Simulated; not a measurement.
# Se4Cu2Al2, PBE: a self-consistent calculation at fixed positions

Program: an electronic-structure code (development build), plane waves with its own PAW datasets. The cell matches entry 1542202 of the Crystallography Open Database, at 1.034 times its volume per atom.

## Input

Lengths are in Å, energies in eV and positions fractional. Keys for the starting density, mixing and convergence are left out.

```yaml
crystal:
  lattice:
    - [0.0, 5.67986, 0.0]
    - [5.67986, 0.0, 0.0]
    - [2.83993, 2.83993, -5.522114]
  atoms:
    - { symbol: Se, position: [0.375, 0.385, 0.75] }
    - { symbol: Se, position: [0.615, 0.125, 0.25] }
    - { symbol: Se, position: [0.875, 0.865, 0.75] }
    - { symbol: Se, position: [0.135, 0.625, 0.25] }
    - { symbol: Cu, position: [0.0, 0.0, 0.0] }
    - { symbol: Cu, position: [0.75, 0.25, 0.5] }
    - { symbol: Al, position: [0.5, 0.5, 0.0] }
    - { symbol: Al, position: [0.25, 0.75, 0.5] }
kpoints:
  mp_grid: { grid: [4, 4, 3], shift: [0.5, 0.5, 0.0] }
magnetization:
  spin_polarized: false
scf:
  occupations: { method: fermi_dirac }
  lower_state_search: "off"
hamiltonian:
  pseudopotentials: { kind: paw }
  xc: pbe
total_charge: -1
basis:
  ecutwfc: 420
```

## Result

- Free energy: -36196.9790 eV per cell, -4524.6224 eV per atom (its zero depends on the PAW datasets)
- Energy extrapolated to zero smearing: -36196.9339 eV per cell
- Valence electrons: 109
- k-points at the start of the run: 16
- Spin: not polarised

Electrons near each atom are the smooth valence density's integral over a sphere (radii in Å: Se 1.40, Cu 1.40, Al 1.40). The spheres may overlap, only waves up to 11 Å⁻¹ are summed, and the values aren't ionic charges.

| Atom | Electrons |
|---|---|
| Se 1 | 15.23 |
| Se 2 | 15.23 |
| Se 3 | 15.23 |
| Se 4 | 15.23 |
| Cu 5 | 18.53 |
| Cu 6 | 18.53 |
| Al 7 | 2.30 |
| Al 8 | 2.30 |

Long-wave Fourier components of the smooth valence density, as its integral over the cell times exp(-iG·r), in electrons:

| h k l | d, Å | Re | Im |
|---|---|---|---|
| 0 1 0 | 5.051 | 14.3 | -14.3 |
| 1 0 0 | 5.051 | 14.3 | 14.3 |
| 0 1 1 | 5.051 | 14.3 | 14.3 |
| 1 0 1 | 5.051 | 14.3 | -14.3 |
| 1 1 0 | 3.248 | 31.4 | 45.7 |
| 1 1 2 | 3.248 | 31.4 | -45.7 |
| 1 -1 1 | 3.248 | 31.4 | 45.7 |
| 1 -1 -1 | 3.248 | 31.4 | -45.7 |
| 0 1 -1 | 3.089 | 15.3 | 15.3 |
| 1 0 -1 | 3.089 | 15.3 | -15.3 |
| 0 1 2 | 3.089 | 15.3 | -15.3 |
| 1 0 2 | 3.089 | 15.3 | 15.3 |
| 0 2 1 | 2.840 | -12.7 | 0.00 |
| 2 0 1 | 2.840 | -12.7 | 0.00 |

This state isn't known to be the ground state.
